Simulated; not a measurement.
# Rb2F8Au2, r2SCAN: a self-consistent calculation at fixed positions

Program: an electronic-structure code (development build), plane waves with its own PAW datasets. The cell is a known structure type with other elements put in, at an estimated volume, with no exact symmetry. It was generated, and needn't be a real material.

## Input

Lengths are in Å, energies in eV and positions fractional. Keys for the starting density, mixing and convergence are left out.

```yaml
crystal:
  lattice:
    - [-0.17885424, 6.00566496, 0.0047338]
    - [6.15681429, -0.17885424, 0.12057672]
    - [2.87337836, 2.90886762, -5.79592219]
  atoms:
    - { symbol: Rb, position: [0.250938, 0.263124, 0.486673] }
    - { symbol: Rb, position: [0.742151, 0.742078, 0.519146] }
    - { symbol: F, position: [0.768905, 0.286566, 0.749813] }
    - { symbol: F, position: [0.275554, 0.484816, 0.761486] }
    - { symbol: F, position: [0.383082, 0.901543, 0.811552] }
    - { symbol: F, position: [0.972883, 0.777145, 0.797317] }
    - { symbol: F, position: [0.705986, 0.550755, 0.24197] }
    - { symbol: F, position: [0.203802, 0.746079, 0.236367] }
    - { symbol: F, position: [0.068977, 0.22669, 0.204049] }
    - { symbol: F, position: [0.543335, 0.020337, 0.238202] }
    - { symbol: Au, position: [0.478982, 0.99955, 0.040134] }
    - { symbol: Au, position: [0.023719, 0.506678, 0.972417] }
kpoints:
  mp_grid: { grid: [4, 3, 3], shift: [0.5, 0.0, 0.5] }
magnetization:
  spin_polarized: false
scf:
  occupations: { method: fermi_dirac }
  lower_state_search: "off"
hamiltonian:
  pseudopotentials: { kind: paw }
  xc: r2scan
basis:
  ecutwfc: 500
```

## Result

- Free energy: -39356.8826 eV per cell, -3279.7402 eV per atom (its zero depends on the PAW datasets)
- Energy extrapolated to zero smearing: -39356.8826 eV per cell
- Valence electrons: 112
- k-points at the start of the run: 18
- Spin: not polarised

Electrons near each atom are the smooth valence density's integral over a sphere (radii in Å: Rb 1.40, F 0.96, Au 1.40). The spheres may overlap, only waves up to 11 Å⁻¹ are summed, and the values aren't ionic charges.

| Atom | Electrons |
|---|---|
| Rb 1 | 7.48 |
| Rb 2 | 7.49 |
| F 3 | 6.67 |
| F 4 | 6.91 |
| F 5 | 6.67 |
| F 6 | 6.81 |
| F 7 | 6.66 |
| F 8 | 6.78 |
| F 9 | 6.71 |
| F 10 | 7.02 |
| Au 11 | 18.85 |
| Au 12 | 18.73 |

Long-wave Fourier components of the smooth valence density, as its integral over the cell times exp(-iG·r), in electrons:

| h k l | d, Å | Re | Im |
|---|---|---|---|
| 0 0 1 | 5.855 | 26.0 | -1.44 |
| 0 1 0 | 5.532 | -1.41 | 5.26 |
| 0 1 1 | 5.355 | 0.32 | -6.70 |
| 1 0 0 | 5.346 | 0.65 | -8.50 |
| 1 0 1 | 5.331 | 2.52 | 1.36 |
| 1 -1 0 | 4.424 | -31.2 | -1.90 |
| 1 1 1 | 4.171 | -29.7 | 6.78 |
| 1 -1 1 | 3.575 | -37.4 | -2.88 |
| 1 -1 -1 | 3.487 | -35.6 | 0.88 |
| 1 1 0 | 3.445 | -32.1 | -2.96 |
| 0 1 -1 | 3.355 | 4.55 | 10.2 |
| 1 1 2 | 3.352 | -40.1 | 4.92 |
| 1 0 -1 | 3.277 | 0.75 | -12.4 |
| 1 0 2 | 3.267 | 3.33 | 6.97 |

This state isn't known to be the ground state.
